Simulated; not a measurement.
# Ti4O12Th2, PBE +U: a self-consistent calculation at fixed positions

Program: an electronic-structure code (development build), plane waves with its own PAW datasets. The cell matches entry 2310475 of the Crystallography Open Database, at 0.977 times its volume per atom.

## Input

Lengths are in Å, energies in eV and positions fractional. Keys for the starting density, mixing and convergence are left out.

```yaml
crystal:
  lattice:
    - [9.74497142, 3.79401046, 0.0]
    - [4.87248571, -1.89700523, 0.0]
    - [3.36730334, 0.0, -6.11499437]
  atoms:
    - { symbol: Ti, position: [0.411, 0.822, 0.6055] }
    - { symbol: Ti, position: [0.911, 0.822, 0.6055] }
    - { symbol: Ti, position: [0.089, 0.178, 0.3945] }
    - { symbol: Ti, position: [0.589, 0.178, 0.3945] }
    - { symbol: O, position: [0.149, 0.298, 0.589] }
    - { symbol: O, position: [0.649, 0.298, 0.589] }
    - { symbol: O, position: [0.351, 0.702, 0.411] }
    - { symbol: O, position: [0.851, 0.702, 0.411] }
    - { symbol: Th, position: [0.0, 0.0, 0.0] }
    - { symbol: Th, position: [0.5, 0.0, 0.0] }
    - { symbol: O, position: [0.487, 0.974, 0.686] }
    - { symbol: O, position: [0.987, 0.974, 0.686] }
    - { symbol: O, position: [0.013, 0.026, 0.314] }
    - { symbol: O, position: [0.513, 0.026, 0.314] }
    - { symbol: O, position: [0.33, 0.66, 0.883] }
    - { symbol: O, position: [0.83, 0.66, 0.883] }
    - { symbol: O, position: [0.17, 0.34, 0.117] }
    - { symbol: O, position: [0.67, 0.34, 0.117] }
kpoints:
  mp_grid: { grid: [3, 5, 3], shift: [0.0, 0.0, 0.5] }
magnetization:
  spin_polarized: false
scf:
  occupations: { method: fermi_dirac, width: 0.0755 }
hamiltonian:
  pseudopotentials: { kind: paw }
  xc: pbe
  hubbard:
    projectors: all-electron-ortho-atomic
    sites: [{ species: Ti, l: d, u_eff: 2.12 }]
basis:
  ecutwfc: 420
```

## Result

- Free energy: -43297.2523 eV per cell, -2405.4029 eV per atom (its zero depends on the PAW datasets)
- Energy extrapolated to zero smearing: -43297.2523 eV per cell
- Valence electrons: 144
- k-points at the start of the run: 23
- Spin: not polarised

Electrons near each atom are the smooth valence density's integral over a sphere (radii in Å: Ti 1.40, O 0.95, Th 1.40). The spheres may overlap, only waves up to 11 Å⁻¹ are summed, and the values aren't ionic charges.

| Atom | Electrons |
|---|---|
| Ti 1 | 12.30 |
| Ti 2 | 12.30 |
| Ti 3 | 12.30 |
| Ti 4 | 12.30 |
| O 5 | 5.78 |
| O 6 | 5.78 |
| O 7 | 5.78 |
| O 8 | 5.78 |
| Th 9 | 8.65 |
| Th 10 | 8.65 |
| O 11 | 5.80 |
| O 12 | 5.80 |
| O 13 | 5.80 |
| O 14 | 5.80 |
| O 15 | 5.80 |
| O 16 | 5.80 |
| O 17 | 5.80 |
| O 18 | 5.80 |

Eigenvalues of the Hubbard occupation matrices (for one spin):

- Ti 1 3d: 0.17 0.17 0.18 0.29 0.31
- Ti 2 3d: 0.17 0.17 0.18 0.29 0.31
- Ti 3 3d: 0.17 0.17 0.18 0.29 0.31
- Ti 4 3d: 0.17 0.17 0.18 0.29 0.31

Long-wave Fourier components of the smooth valence density, as its integral over the cell times exp(-iG·r), in electrons:

| h k l | d, Å | Re | Im |
|---|---|---|---|
| 0 0 1 | 6.115 | -26.0 | 0.00 |
| 2 1 1 | 4.731 | 14.9 | 0.00 |
| 2 1 0 | 4.268 | -15.2 | 0.00 |
| 0 1 0 | 3.467 | 26.7 | 0.00 |
| 2 0 0 | 3.467 | 26.7 | 0.00 |
| 2 1 2 | 3.372 | 39.9 | 0.00 |
| 0 1 1 | 3.307 | -32.5 | 0.00 |
| 2 0 1 | 3.307 | -32.5 | 0.00 |
| 0 0 2 | 3.058 | 12.1 | 0.00 |
| 2 1 -1 | 2.904 | 34.3 | 0.00 |
| 0 1 -1 | 2.791 | 6.81 | 0.00 |
| 2 0 -1 | 2.791 | 6.81 | 0.00 |
| 0 1 2 | 2.555 | -9.65 | 0.00 |
| 2 0 2 | 2.555 | -9.65 | 0.00 |

This state isn't known to be the ground state.
